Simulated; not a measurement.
# Au2I6Cs2, PBE: a self-consistent calculation at fixed positions

Program: an electronic-structure code (development build), plane waves with its own PAW datasets. The cell matches entry 2006239 of the Crystallography Open Database, at 0.987 times its volume per atom.

## Input

Lengths are in Å, energies in eV and positions fractional. Keys for the starting density, mixing and convergence are left out.

```yaml
crystal:
  lattice:
    - [0.0, 8.247566, 0.0]
    - [8.247566, 0.0, 0.0]
    - [4.123783, 4.123783, -6.019409]
  atoms:
    - { symbol: Au, position: [0.0, 0.0, 0.0] }
    - { symbol: Au, position: [0.5, 0.5, 0.0] }
    - { symbol: I, position: [0.2258, 0.2258, 0.0] }
    - { symbol: I, position: [0.2258, 0.7742, 0.0] }
    - { symbol: I, position: [0.7742, 0.7742, 0.0] }
    - { symbol: I, position: [0.7742, 0.2258, 0.0] }
    - { symbol: I, position: [0.7139, 0.7139, 0.5722] }
    - { symbol: I, position: [0.2861, 0.2861, 0.4278] }
    - { symbol: Cs, position: [0.75, 0.25, 0.5] }
    - { symbol: Cs, position: [0.25, 0.75, 0.5] }
kpoints:
  mp_grid: { grid: [3, 3, 3], shift: [0.0, 0.0, 0.0] }
magnetization:
  spin_polarized: false
scf:
  occupations: { method: fermi_dirac }
  lower_state_search: "off"
hamiltonian:
  pseudopotentials: { kind: paw }
  xc: pbe
basis:
  ecutwfc: 420
```

## Result

- Free energy: -82724.7564 eV per cell, -8272.4756 eV per atom (its zero depends on the PAW datasets)
- Energy extrapolated to zero smearing: -82724.7538 eV per cell
- Valence electrons: 158
- k-points at the start of the run: 6
- Spin: not polarised

Electrons near each atom are the smooth valence density's integral over a sphere (radii in Å: Au 1.40, I 1.40, Cs 1.40). The spheres may overlap, only waves up to 11 Å⁻¹ are summed, and the values aren't ionic charges.

| Atom | Electrons |
|---|---|
| Au 1 | 17.92 |
| Au 2 | 17.85 |
| I 3 | 15.10 |
| I 4 | 15.10 |
| I 5 | 15.10 |
| I 6 | 15.10 |
| I 7 | 15.13 |
| I 8 | 15.13 |
| Cs 9 | 6.67 |
| Cs 10 | 6.67 |

Long-wave Fourier components of the smooth valence density, as its integral over the cell times exp(-iG·r), in electrons:

| h k l | d, Å | Re | Im |
|---|---|---|---|
| 0 1 0 | 6.804 | 2.31 | 0.00 |
| 0 1 1 | 6.804 | 2.31 | 0.00 |
| 1 0 0 | 6.804 | 2.31 | 0.00 |
| 1 0 1 | 6.804 | 2.31 | 0.00 |
| 0 0 1 | 6.019 | 52.5 | 0.00 |
| 1 1 1 | 5.832 | 50.6 | 0.00 |
| 1 -1 0 | 5.832 | 50.6 | 0.00 |
| 1 1 0 | 4.189 | 17.0 | 0.00 |
| 1 1 2 | 4.189 | 17.0 | 0.00 |
| 1 -1 1 | 4.189 | 17.0 | 0.00 |
| 1 -1 -1 | 4.189 | 17.0 | 0.00 |
| 0 2 1 | 4.124 | 15.5 | 0.00 |
| 2 0 1 | 4.124 | 15.5 | 0.00 |
| 0 1 2 | 3.608 | 21.7 | 0.00 |

This state isn't known to be the ground state.
